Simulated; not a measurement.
# As2Cd2Ca, PBE with spin-orbit coupling: a self-consistent calculation at fixed positions

Program: an electronic-structure code (development build), plane waves with its own PAW datasets. The cell is a crystal's, with a point defect. It was generated, and needn't be a real material.

## Input

Lengths are in Å, energies in eV and positions fractional. Keys for the starting density, mixing and convergence are left out.

```yaml
crystal:
  lattice:
    - [4.513283, 0.000573, 0.001602]
    - [-2.256145, 3.91688, -0.002962]
    - [0.00262, -0.004082, 7.386775]
  atoms:
    - { symbol: As, position: [0.325858, 0.656176, 0.241927] }
    - { symbol: As, position: [0.684169, 0.340854, 0.763507] }
    - { symbol: Cd, position: [0.340957, 0.679293, 0.639278] }
    - { symbol: Ca, position: [0.676783, 0.332731, 0.364669] }
    - { symbol: Cd, position: [0.004042, 0.01428, 0.996091] }
kpoints:
  mp_grid: { grid: [5, 5, 3], shift: [0.0, 0.5, 0.5] }
magnetization:
  noncollinear: true
  spin_orbit: true
scf:
  occupations: { method: fermi_dirac }
hamiltonian:
  pseudopotentials: { kind: paw_fr }
  xc: pbe
basis:
  ecutwfc: 420
```

## Result

- Free energy: -28045.4697 eV per cell, -5609.0939 eV per atom (its zero depends on the PAW datasets)
- Energy extrapolated to zero smearing: -28045.4648 eV per cell
- Valence electrons: 80
- k-points at the start of the run: 38
- Spin: spinor wavefunctions, with every site's spin moment under 0.01 μB

Electrons near each atom are the smooth valence density's integral over a sphere (radii in Å: As 1.40, Cd 1.40, Ca 1.40). The spheres may overlap, only waves up to 11 Å⁻¹ are summed, and the values aren't ionic charges.

| Atom | Electrons |
|---|---|
| As 1 | 14.07 |
| As 2 | 13.97 |
| Cd 3 | 18.72 |
| Ca 4 | 8.58 |
| Cd 5 | 18.48 |

Long-wave Fourier components of the smooth valence density, as its integral over the cell times exp(-iG·r), in electrons:

| h k l | d, Å | Re | Im |
|---|---|---|---|
| 0 0 1 | 7.387 | 2.72 | 7.97 |
| 0 1 0 | 3.917 | -7.47 | 6.67 |
| 1 0 0 | 3.911 | -6.00 | -7.10 |
| 1 -1 0 | 3.910 | -8.66 | 9.11 |
| 0 0 2 | 3.693 | -11.1 | -6.93 |
| 0 1 -1 | 3.462 | 15.7 | -4.60 |
| 0 1 1 | 3.459 | 24.1 | -8.46 |
| 1 -1 1 | 3.458 | 26.4 | -7.59 |
| 1 0 1 | 3.457 | 14.8 | 1.21 |
| 1 0 -1 | 3.457 | 27.1 | 7.19 |
| 1 -1 -1 | 3.454 | 15.8 | -0.22 |
| 0 1 -2 | 2.689 | 6.13 | -5.53 |
| 1 -1 2 | 2.687 | 40.0 | 2.74 |
| 0 1 2 | 2.686 | 41.2 | 0.41 |

This state isn't known to be the ground state.
